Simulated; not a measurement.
# ErO3Ti, r2SCAN0: a self-consistent calculation at fixed positions

Program: an electronic-structure code (development build), plane waves with its own PAW datasets. The cell is a known structure type with other elements put in, at an estimated volume. It was generated, and needn't be a real material.

## Input

Lengths are in Å, energies in eV and positions fractional. Keys for the starting density, mixing and convergence are left out.

```yaml
crystal:
  lattice:
    - [3.742561, 0.0, 0.0]
    - [0.0, 3.742561, 0.0]
    - [0.0, 0.0, 3.742561]
  atoms:
    - { symbol: Er, position: [0.0, 0.0, 0.0], spin: 3.0 }
    - { symbol: O, position: [0.5, 0.5, 0.0] }
    - { symbol: O, position: [0.0, 0.5, 0.5] }
    - { symbol: O, position: [0.5, 0.0, 0.5] }
    - { symbol: Ti, position: [0.5, 0.5, 0.5], spin: 1.0 }
kpoints:
  mp_grid: { grid: [5, 5, 5], shift: [0, 0, 0] }
magnetization:
  spin_polarized: true
scf:
  occupations: { method: fermi_dirac, width: 0.0154 }
hamiltonian:
  pseudopotentials: { kind: paw }
  xc: r2scan0
basis:
  ecutwfc: 500
```

## Result

- Free energy: -16310.8274 eV per cell, -3262.1655 eV per atom (its zero depends on the PAW datasets)
- Energy extrapolated to zero smearing: -16310.8273 eV per cell
- Valence electrons: 52
- k-points at the start of the run: 10
- Spin: collinear
- Total spin moment of the cell: about 3.8 μB

Electrons near each atom are the smooth valence density's integral over a sphere (radii in Å: Er 1.40, O 0.95, Ti 1.40). The spheres may overlap, only waves up to 11 Å⁻¹ are summed, and the values aren't ionic charges. The spin moments are the program's own, from other spheres that don't overlap.

| Atom | Electrons | Spin moment, μB |
|---|---|---|
| Er 1 | 19.61 | 3.10 |
| O 2 | 5.90 | -0.01 |
| O 3 | 5.90 | -0.01 |
| O 4 | 5.90 | -0.01 |
| Ti 5 | 13.13 | 0.39 |

Long-wave Fourier components of the smooth valence density, as the integral over the cell of the density times exp(-iG·r), in electrons:

| h k l | d, Å | Re | Im |
|---|---|---|---|
| 0 0 1 | 3.743 | 2.66 | 0.00 |
| 0 1 0 | 3.743 | 2.66 | 0.00 |
| 1 0 0 | 3.743 | 2.66 | 0.00 |
| 0 1 1 | 2.646 | 15.5 | 0.00 |
| 0 1 -1 | 2.646 | 15.5 | 0.00 |
| 1 0 1 | 2.646 | 15.5 | 0.00 |
| 1 0 -1 | 2.646 | 15.5 | 0.00 |
| 1 1 0 | 2.646 | 15.5 | 0.00 |
| 1 -1 0 | 2.646 | 15.5 | 0.00 |
| 1 1 1 | 2.161 | 15.9 | 0.00 |
| 1 1 -1 | 2.161 | 15.9 | 0.00 |
| 1 -1 1 | 2.161 | 15.9 | 0.00 |
| 1 -1 -1 | 2.161 | 15.9 | 0.00 |
| 0 0 2 | 1.871 | 22.0 | 0.00 |

A later search on this cell and these settings reached a lower state, so the state above isn't the ground state. A hybrid can settle in a wrong state on a partly filled d or f shell, so these values are doubtful.
